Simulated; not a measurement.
# Sr2Sn4Ag4, RPBE: a self-consistent calculation at fixed positions

Program: an electronic-structure code (development build), plane waves with its own PAW datasets. The cell is a slab in vacuum. It was generated, and needn't be a real material.

## Input

Lengths are in Å, energies in eV and positions fractional. Keys for the starting density, mixing and convergence are left out.

```yaml
crystal:
  lattice:
    - [6.824844, 0.0, 0.0]
    - [1.778557, 4.40747, 0.0]
    - [0.0, 0.0, 18.651644]
  atoms:
    - { symbol: Sr, position: [0.214244, 0.85565, 0.2105] }
    - { symbol: Sr, position: [0.56844, 0.688025, 0.466888] }
    - { symbol: Sn, position: [0.30719, 0.312163, 0.063747] }
    - { symbol: Sn, position: [0.629061, 0.173115, 0.312164] }
    - { symbol: Sn, position: [0.849938, 0.553197, 0.130415] }
    - { symbol: Sn, position: [0.240053, 0.320965, 0.367119] }
    - { symbol: Ag, position: [0.537124, 0.710464, 0.034344] }
    - { symbol: Ag, position: [0.824016, 0.555628, 0.277786] }
    - { symbol: Ag, position: [0.665998, 0.174992, 0.152065] }
    - { symbol: Ag, position: [0.932907, 0.004901, 0.401025] }
kpoints:
  mp_grid: { grid: [3, 4, 1], shift: [0.5, 0.0, 0.0] }
magnetization:
  spin_polarized: false
scf:
  occupations: { method: fermi_dirac }
  lower_state_search: "off"
hamiltonian:
  pseudopotentials: { kind: paw }
  xc: rpbe
basis:
  ecutwfc: 420
```

## Result

- Free energy: -61627.1741 eV per cell, -6162.7174 eV per atom (its zero depends on the PAW datasets)
- Energy extrapolated to zero smearing: -61627.0598 eV per cell
- Valence electrons: 152
- k-points at the start of the run: 7
- Spin: not polarised

Electrons near each atom are the smooth valence density's integral over a sphere (radii in Å: Sr 1.40, Sn 1.40, Ag 1.40). The spheres may overlap, only waves up to 11 Å⁻¹ are summed, and the values aren't ionic charges.

| Atom | Electrons |
|---|---|
| Sr 1 | 7.95 |
| Sr 2 | 7.93 |
| Sn 3 | 12.15 |
| Sn 4 | 12.38 |
| Sn 5 | 12.32 |
| Sn 6 | 12.21 |
| Ag 7 | 18.00 |
| Ag 8 | 18.07 |
| Ag 9 | 18.12 |
| Ag 10 | 18.02 |

Long-wave Fourier components of the smooth valence density, as its integral over the cell times exp(-iG·r), in electrons:

| h k l | d, Å | Re | Im |
|---|---|---|---|
| 0 0 1 | 18.652 | 11.2 | -98.6 |
| 0 0 2 | 9.326 | -2.84 | -1.92 |
| 1 0 0 | 6.329 | -11.9 | 31.8 |
| 0 0 3 | 6.217 | 14.8 | -37.0 |
| 1 0 1 | 5.993 | 2.78 | -2.59 |
| 1 0 -1 | 5.993 | -51.3 | 2.64 |
| 1 0 2 | 5.237 | -12.8 | 2.19 |
| 1 0 -2 | 5.237 | -24.9 | -35.8 |
| 0 0 4 | 4.663 | -15.9 | -14.0 |
| 1 1 0 | 4.490 | -5.51 | -1.11 |
| 1 0 3 | 4.435 | -12.5 | -6.04 |
| 1 0 -3 | 4.435 | 1.36 | -15.5 |
| 0 1 0 | 4.407 | -7.82 | -8.25 |
| 1 1 1 | 4.365 | -3.78 | -5.29 |

This state isn't known to be the ground state.
